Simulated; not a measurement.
# CeTbAu4, PBE +U: a self-consistent calculation at fixed positions

Program: an electronic-structure code (development build), plane waves with its own PAW datasets. The cell is a crystal's, with a point defect. It was generated, and needn't be a real material.

## Input

Lengths are in Å, energies in eV and positions fractional. Keys for the starting density, mixing and convergence are left out.

```yaml
crystal:
  lattice:
    - [-1.877029, 1.88885, 4.568857]
    - [3.798044, 0.004967, 0.016095]
    - [1.886962, 5.655951, -4.560389]
  atoms:
    - { symbol: Ce, position: [0.004759, 0.031082, 0.019761] }
    - { symbol: Tb, position: [0.46049, 0.028853, 0.487966] }
    - { symbol: Au, position: [0.505338, 0.339064, 0.826443] }
    - { symbol: Au, position: [0.035012, 0.340346, 0.34382] }
    - { symbol: Au, position: [0.024582, 0.655374, 0.675411] }
    - { symbol: Au, position: [0.492863, 0.606523, 0.175196] }
kpoints:
  mp_grid: { grid: [4, 5, 3], shift: [0.5, 0.0, 0.5] }
magnetization:
  spin_polarized: false
scf:
  occupations: { method: fermi_dirac }
hamiltonian:
  pseudopotentials: { kind: paw }
  xc: pbe
  hubbard:
    projectors: all-electron-ortho-atomic
    sites: [{ species: Au, l: d, u_eff: 4.71 }]
basis:
  ecutwfc: 420
```

## Result

- Free energy: -69112.0278 eV per cell, -11518.6713 eV per atom (its zero depends on the PAW datasets)
- Energy extrapolated to zero smearing: -69111.4780 eV per cell
- Valence electrons: 107
- k-points at the start of the run: 30
- Spin: not polarised

Electrons near each atom are the smooth valence density's integral over a sphere (radii in Å: Ce 1.40, Tb 1.40, Au 1.40). The spheres may overlap, only waves up to 11 Å⁻¹ are summed, and the values aren't ionic charges.

| Atom | Electrons |
|---|---|
| Ce 1 | 9.36 |
| Tb 2 | 16.98 |
| Au 3 | 17.92 |
| Au 4 | 18.03 |
| Au 5 | 17.90 |
| Au 6 | 17.99 |

Eigenvalues of the Hubbard occupation matrices (for one spin):

- Au 3 5d: 0.96 0.97 0.97 0.97 0.98
- Au 4 5d: 0.96 0.96 0.97 0.97 0.97
- Au 5 5d: 0.97 0.97 0.97 0.98 0.99
- Au 6 5d: 0.96 0.96 0.97 0.97 0.98

Long-wave Fourier components of the smooth valence density, as its integral over the cell times exp(-iG·r), in electrons:

| h k l | d, Å | Re | Im |
|---|---|---|---|
| 0 0 1 | 6.970 | -8.81 | -1.51 |
| 1 0 0 | 4.748 | -7.35 | -9.93 |
| 1 0 -1 | 4.575 | -5.20 | 4.97 |
| 0 1 0 | 3.518 | -13.7 | -6.71 |
| 1 -1 -1 | 3.497 | -5.16 | 9.60 |
| 1 0 1 | 3.490 | -8.88 | 6.71 |
| 0 0 2 | 3.485 | -10.0 | 2.27 |
| 0 1 1 | 3.344 | -9.78 | 1.65 |
| 1 -1 0 | 3.328 | -3.09 | -4.41 |
| 1 0 -2 | 3.290 | -4.86 | 1.10 |
| 0 1 -1 | 2.971 | -5.69 | 0.37 |
| 1 -1 -2 | 2.956 | -6.76 | 0.34 |
| 0 1 2 | 2.680 | 55.5 | -0.78 |
| 1 -1 1 | 2.673 | 53.4 | -3.65 |

This state isn't known to be the ground state.
